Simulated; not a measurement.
# CsClO4, PBE: a self-consistent calculation at fixed positions

Program: an electronic-structure code (development build), plane waves with its own PAW datasets. The cell is a known structure type with other elements put in, then strained and with its atoms displaced. It was generated, and needn't be a real material.

## Input

Lengths are in Å, energies in eV and positions fractional. Keys for the starting density, mixing and convergence are left out.

```yaml
crystal:
  lattice:
    - [0.224007, 3.746112, 3.79775]
    - [4.065374, 0.005025, 4.016732]
    - [4.005776, 3.905496, 0.064623]
  atoms:
    - { symbol: Cs, position: [0.45601, 0.532048, 0.474708] }
    - { symbol: Cl, position: [0.015216, 0.033953, 0.001391] }
    - { symbol: O, position: [0.187764, 0.151145, 0.119354] }
    - { symbol: O, position: [0.62952, 0.120269, 0.141854] }
    - { symbol: O, position: [0.094914, 0.154456, 0.603198] }
    - { symbol: O, position: [0.150019, 0.663231, 0.072466] }
kpoints:
  mp_grid: { grid: [4, 4, 4], shift: [0.5, 0.5, 0.0] }
magnetization:
  spin_polarized: false
scf:
  occupations: { method: fermi_dirac }
  lower_state_search: "off"
hamiltonian:
  pseudopotentials: { kind: paw }
  xc: pbe
basis:
  ecutwfc: 420
```

## Result

- Free energy: -9009.1214 eV per cell, -1501.5202 eV per atom (its zero depends on the PAW datasets)
- Energy extrapolated to zero smearing: -9009.0973 eV per cell
- Valence electrons: 40
- k-points at the start of the run: 32
- Spin: not polarised

Electrons near each atom are the smooth valence density's integral over a sphere (radii in Å: Cs 1.40, Cl 1.28, O 0.95). The spheres may overlap, only waves up to 11 Å⁻¹ are summed, and the values aren't ionic charges.

| Atom | Electrons |
|---|---|
| Cs 1 | 6.71 |
| Cl 2 | 7.00 |
| O 3 | 5.36 |
| O 4 | 5.54 |
| O 5 | 5.39 |
| O 6 | 5.48 |

Long-wave Fourier components of the smooth valence density, as its integral over the cell times exp(-iG·r), in electrons:

| h k l | d, Å | Re | Im |
|---|---|---|---|
| 1 1 1 | 4.578 | 5.42 | 6.95 |
| 0 1 0 | 4.573 | 6.44 | -7.64 |
| 0 0 1 | 4.484 | 7.03 | -7.64 |
| 1 0 0 | 4.241 | 5.33 | -9.90 |
| 0 1 1 | 3.913 | 7.51 | -0.98 |
| 1 1 0 | 3.865 | 7.83 | -0.54 |
| 1 0 1 | 3.818 | 6.35 | 1.56 |
| 1 2 1 | 2.857 | 6.06 | 2.09 |
| 1 1 2 | 2.796 | 5.13 | 1.04 |
| 0 1 -1 | 2.776 | 5.62 | 1.85 |
| 1 -1 0 | 2.674 | 4.02 | 1.82 |
| 2 1 1 | 2.660 | 5.32 | 4.20 |
| 1 0 -1 | 2.653 | 3.78 | -3.95 |
| 1 2 2 | 2.422 | -3.80 | 4.25 |

This state isn't known to be the ground state.
